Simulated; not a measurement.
# O6Sr2CoSe, PBE: a self-consistent calculation at fixed positions

Program: an electronic-structure code (development build), plane waves with its own PAW datasets. The cell is a known structure type with other elements put in, then strained and with its atoms displaced. It was generated, and needn't be a real material.

## Input

Lengths are in Å, energies in eV and positions fractional. Keys for the starting density, mixing and convergence are left out.

```yaml
crystal:
  lattice:
    - [0.091929, 5.308443, -0.027074]
    - [5.258168, 0.091929, -0.01396]
    - [2.68593, 2.72129, -4.144533]
  atoms:
    - { symbol: O, position: [0.232989, 0.221198, 0.004825] }
    - { symbol: O, position: [0.286406, 0.821345, 0.968997] }
    - { symbol: O, position: [0.86493, 0.751937, 0.927755] }
    - { symbol: O, position: [0.68457, 0.202865, 0.976817] }
    - { symbol: O, position: [0.275528, 0.295051, 0.452389] }
    - { symbol: O, position: [0.693424, 0.720286, 0.630768] }
    - { symbol: Sr, position: [0.716591, 0.2349, 0.501089] }
    - { symbol: Sr, position: [0.290196, 0.822131, 0.43879] }
    - { symbol: Co, position: [0.999385, 0.974992, 0.026329] }
    - { symbol: Se, position: [0.491138, 0.497065, 0.990976] }
kpoints:
  mp_grid: { grid: [4, 4, 5], shift: [0.0, 0.0, 0.0] }
magnetization:
  spin_polarized: false
scf:
  occupations: { method: fermi_dirac }
  lower_state_search: "off"
hamiltonian:
  pseudopotentials: { kind: paw }
  xc: pbe
basis:
  ecutwfc: 420
```

## Result

- Free energy: -21084.9756 eV per cell, -2108.4976 eV per atom (its zero depends on the PAW datasets)
- Energy extrapolated to zero smearing: -21084.8552 eV per cell
- Valence electrons: 89
- k-points at the start of the run: 42
- Spin: not polarised

Electrons near each atom are the smooth valence density's integral over a sphere (radii in Å: O 0.95, Sr 1.40, Co 1.39, Se 1.40). The spheres may overlap, only waves up to 11 Å⁻¹ are summed, and the values aren't ionic charges.

| Atom | Electrons |
|---|---|
| O 1 | 5.77 |
| O 2 | 5.83 |
| O 3 | 5.67 |
| O 4 | 5.77 |
| O 5 | 5.64 |
| O 6 | 6.08 |
| Sr 7 | 8.16 |
| Sr 8 | 8.26 |
| Co 9 | 18.27 |
| Se 10 | 17.38 |

Long-wave Fourier components of the smooth valence density, as its integral over the cell times exp(-iG·r), in electrons:

| h k l | d, Å | Re | Im |
|---|---|---|---|
| 1 0 1 | 4.483 | -2.30 | -4.02 |
| 0 1 1 | 4.442 | -0.45 | -0.10 |
| 1 0 0 | 4.442 | -3.29 | -2.51 |
| 0 1 0 | 4.422 | 7.48 | 1.28 |
| 0 0 1 | 4.124 | 25.8 | 2.18 |
| 1 1 1 | 3.801 | 22.2 | 1.09 |
| 1 -1 0 | 3.671 | 22.6 | -7.29 |
| 1 1 2 | 2.810 | 22.0 | 5.19 |
| 1 1 0 | 2.780 | 20.8 | 2.60 |
| 1 -1 1 | 2.747 | 21.9 | -3.56 |
| 1 -1 -1 | 2.737 | 21.0 | -7.04 |
| 2 0 1 | 2.653 | 24.5 | 0.75 |
| 0 2 1 | 2.628 | 22.3 | -4.63 |
| 1 0 2 | 2.451 | 5.45 | -8.06 |

This state isn't known to be the ground state.
